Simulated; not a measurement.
# WCl6, PBE: a self-consistent calculation at fixed positions

Program: an electronic-structure code (development build), plane waves with its own PAW datasets. The cell is a slab in vacuum. It was generated, and needn't be a real material.

## Input

Lengths are in Å, energies in eV and positions fractional. Keys for the starting density, mixing and convergence are left out.

```yaml
crystal:
  lattice:
    - [6.241177, 0.0, 0.0]
    - [3.054646, 5.656876, 0.0]
    - [0.0, 0.0, 19.31584781]
  atoms:
    - { symbol: W, position: [0.141387, 0.168039, 0.50392272] }
    - { symbol: Cl, position: [0.890021, 0.464755, 0.55859524] }
    - { symbol: Cl, position: [0.374547, 0.354284, 0.48675021] }
    - { symbol: Cl, position: [0.971703, 0.287597, 0.40429882] }
    - { symbol: Cl, position: [0.442728, 0.865745, 0.45257407] }
    - { symbol: Cl, position: [0.974833, 0.926823, 0.52807259] }
    - { symbol: Cl, position: [0.38444, 0.043336, 0.59570118] }
kpoints:
  mp_grid: { grid: [4, 3, 1], shift: [0.5, 0.0, 0.0] }
magnetization:
  spin_polarized: false
scf:
  occupations: { method: fermi_dirac }
hamiltonian:
  pseudopotentials: { kind: paw }
  xc: pbe
basis:
  ecutwfc: 420
efield:
  axis: 3
  dipole_correction: true
```

## Result

- Free energy: -16866.5623 eV per cell, -2409.5089 eV per atom (its zero depends on the PAW datasets)
- Energy extrapolated to zero smearing: -16866.5619 eV per cell
- Valence electrons: 56
- k-points at the start of the run: 6
- Spin: not polarised

Electrons near each atom are the smooth valence density's integral over a sphere (radii in Å: W 1.40, Cl 1.28). The spheres may overlap, only waves up to 11 Å⁻¹ are summed, and the values aren't ionic charges.

| Atom | Electrons |
|---|---|
| W 1 | 13.11 |
| Cl 2 | 6.40 |
| Cl 3 | 6.28 |
| Cl 4 | 6.33 |
| Cl 5 | 6.34 |
| Cl 6 | 6.24 |
| Cl 7 | 6.33 |

Long-wave Fourier components of the smooth valence density, as its integral over the cell times exp(-iG·r), in electrons:

| h k l | d, Å | Re | Im |
|---|---|---|---|
| 0 0 1 | 19.316 | -51.7 | 1.43 |
| 0 0 2 | 9.658 | 40.4 | -2.52 |
| 0 0 3 | 6.439 | -26.4 | 3.05 |
| 0 1 0 | 5.657 | 9.64 | -15.8 |
| 1 0 0 | 5.492 | 8.80 | -13.0 |
| 1 1 0 | 5.438 | -11.0 | -19.1 |
| 0 1 1 | 5.429 | -9.97 | 16.5 |
| 0 1 -1 | 5.429 | -7.79 | 12.4 |
| 1 0 1 | 5.282 | -7.77 | 11.6 |
| 1 0 -1 | 5.282 | -8.85 | 13.4 |
| 1 1 1 | 5.234 | 8.12 | 14.4 |
| 1 1 -1 | 5.234 | 11.2 | 19.4 |
| 0 1 2 | 4.881 | 8.43 | -14.0 |
| 0 1 -2 | 4.881 | 5.44 | -8.06 |

This state isn't known to be the ground state.
